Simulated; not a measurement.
# Ag6Ge2Pt2, PBE: a self-consistent calculation at fixed positions

Program: an electronic-structure code (development build), plane waves with its own PAW datasets. The cell is a known structure type with other elements put in, then strained and with its atoms displaced. It was generated, and needn't be a real material.

## Input

Lengths are in Å, energies in eV and positions fractional. Keys for the starting density, mixing and convergence are left out.

```yaml
crystal:
  lattice:
    - [5.837117, -0.038993, -0.004531]
    - [-0.068695, 10.316686, 0.014413]
    - [-0.002778, 0.005017, 3.573276]
  atoms:
    - { symbol: Ag, position: [0.287876, 0.083916, 0.492488] }
    - { symbol: Ag, position: [0.701685, 0.922762, 0.508238] }
    - { symbol: Ag, position: [0.278918, 0.416868, 0.518764] }
    - { symbol: Ag, position: [0.712852, 0.57944, 0.48169] }
    - { symbol: Ge, position: [0.077337, 0.252639, 0.510028] }
    - { symbol: Ge, position: [0.906994, 0.744344, 0.508572] }
    - { symbol: Ag, position: [0.85526, 0.248695, 0.996497] }
    - { symbol: Ag, position: [0.133388, 0.752697, 0.998377] }
    - { symbol: Pt, position: [0.499563, 0.005893, 0.010152] }
    - { symbol: Pt, position: [0.49991, 0.495361, 0.010459] }
kpoints:
  mp_grid: { grid: [3, 2, 5], shift: [0.0, 0.0, 0.5] }
magnetization:
  spin_polarized: false
scf:
  occupations: { method: fermi_dirac, width: 0.0675 }
  lower_state_search: "off"
hamiltonian:
  pseudopotentials: { kind: paw }
  xc: pbe
basis:
  ecutwfc: 420
```

## Result

- Free energy: -79162.3453 eV per cell, -7916.2345 eV per atom (its zero depends on the PAW datasets)
- Energy extrapolated to zero smearing: -79162.3083 eV per cell
- Valence electrons: 178
- k-points at the start of the run: 16
- Spin: not polarised

Electrons near each atom are the smooth valence density's integral over a sphere (radii in Å: Ag 1.40, Ge 1.40, Pt 1.40). The spheres may overlap, only waves up to 11 Å⁻¹ are summed, and the values aren't ionic charges.

| Atom | Electrons |
|---|---|
| Ag 1 | 18.72 |
| Ag 2 | 18.66 |
| Ag 3 | 18.78 |
| Ag 4 | 18.83 |
| Ge 5 | 14.30 |
| Ge 6 | 14.20 |
| Ag 7 | 18.32 |
| Ag 8 | 18.29 |
| Pt 9 | 17.49 |
| Pt 10 | 17.45 |

Long-wave Fourier components of the smooth valence density, as its integral over the cell times exp(-iG·r), in electrons:

| h k l | d, Å | Re | Im |
|---|---|---|---|
| 0 1 0 | 10.316 | -0.17 | -2.19 |
| 1 0 0 | 5.837 | -4.26 | 1.30 |
| 0 2 0 | 5.158 | 7.61 | -0.74 |
| 1 -1 0 | 5.109 | 16.1 | -0.83 |
| 1 1 0 | 5.051 | -20.1 | 0.36 |
| 1 -2 0 | 3.891 | -73.0 | -0.29 |
| 1 2 0 | 3.840 | -69.1 | -0.27 |
| 0 0 1 | 3.573 | -23.8 | 0.18 |
| 0 3 0 | 3.439 | 0.96 | -2.46 |
| 0 1 1 | 3.379 | 1.76 | 0.03 |
| 0 1 -1 | 3.373 | -0.43 | -0.07 |
| 1 0 -1 | 3.050 | -11.9 | -2.62 |
| 1 0 1 | 3.045 | -8.77 | 2.77 |
| 1 -3 0 | 2.980 | 58.2 | 0.63 |

This state isn't known to be the ground state.
